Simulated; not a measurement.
# Au4P6, r2SCAN: a self-consistent calculation at fixed positions

Program: an electronic-structure code (development build), plane waves with its own PAW datasets. The cell is a slab in vacuum. It was generated, and needn't be a real material.

## Input

Lengths are in Å, energies in eV and positions fractional. Keys for the starting density, mixing and convergence are left out.

```yaml
crystal:
  lattice:
    - [4.646388, 0.0, 0.0]
    - [1.803152, 5.496678, 0.0]
    - [0.0, 0.0, 22.50889386]
  atoms:
    - { symbol: Au, position: [0.96839, 0.323297, 0.47083685] }
    - { symbol: Au, position: [0.983111, 0.351236, 0.60209564] }
    - { symbol: Au, position: [0.512984, 0.521275, 0.37830519] }
    - { symbol: Au, position: [0.477385, 0.064229, 0.37762851] }
    - { symbol: P, position: [0.518951, 0.04212, 0.53416013] }
    - { symbol: P, position: [0.464092, 0.659199, 0.53122335] }
    - { symbol: P, position: [0.799129, 0.030037, 0.62237149] }
    - { symbol: P, position: [0.212023, 0.654943, 0.61549282] }
    - { symbol: P, position: [0.167503, 0.665995, 0.45266322] }
    - { symbol: P, position: [0.776399, 0.976979, 0.46647213] }
kpoints:
  mp_grid: { grid: [4, 4, 1], shift: [0.0, 0.5, 0.0] }
magnetization:
  spin_polarized: false
scf:
  occupations: { method: fermi_dirac }
  lower_state_search: "off"
hamiltonian:
  pseudopotentials: { kind: paw }
  xc: r2scan
efield:
  axis: 3
  dipole_correction: true
basis:
  ecutwfc: 500
```

## Result

- Free energy: -57205.0453 eV per cell, -5720.5045 eV per atom (its zero depends on the PAW datasets)
- Energy extrapolated to zero smearing: -57204.9887 eV per cell
- Valence electrons: 106
- k-points at the start of the run: 8
- Spin: not polarised

Electrons near each atom are the smooth valence density's integral over a sphere (radii in Å: Au 1.40, P 1.39). The spheres may overlap, only waves up to 11 Å⁻¹ are summed, and the values aren't ionic charges.

| Atom | Electrons |
|---|---|
| Au 1 | 17.89 |
| Au 2 | 17.99 |
| Au 3 | 17.84 |
| Au 4 | 17.78 |
| P 5 | 4.99 |
| P 6 | 4.69 |
| P 7 | 4.46 |
| P 8 | 4.57 |
| P 9 | 4.97 |
| P 10 | 5.32 |

Long-wave Fourier components of the smooth valence density, as the integral over the cell of the density times exp(-iG·r), in electrons:

| h k l | d, Å | Re | Im |
|---|---|---|---|
| 0 0 1 | 22.509 | -86.9 | -12.0 |
| 0 0 2 | 11.254 | 40.8 | 17.1 |
| 0 0 3 | 7.503 | 6.81 | -13.1 |
| 0 0 4 | 5.627 | -32.7 | 4.26 |
| 0 1 0 | 5.497 | -13.2 | -23.8 |
| 0 1 1 | 5.340 | 12.7 | 18.0 |
| 0 1 -1 | 5.340 | 10.0 | 22.8 |
| 0 1 2 | 4.939 | -8.48 | -8.22 |
| 0 1 -2 | 4.939 | -4.58 | -15.6 |
| 0 0 5 | 4.502 | 29.4 | 2.31 |
| 0 1 3 | 4.434 | 1.68 | -0.64 |
| 0 1 -3 | 4.434 | -0.49 | 5.15 |
| 1 0 0 | 4.415 | -2.50 | 3.63 |
| 1 0 1 | 4.332 | -3.43 | 22.5 |

This state isn't known to be the ground state.
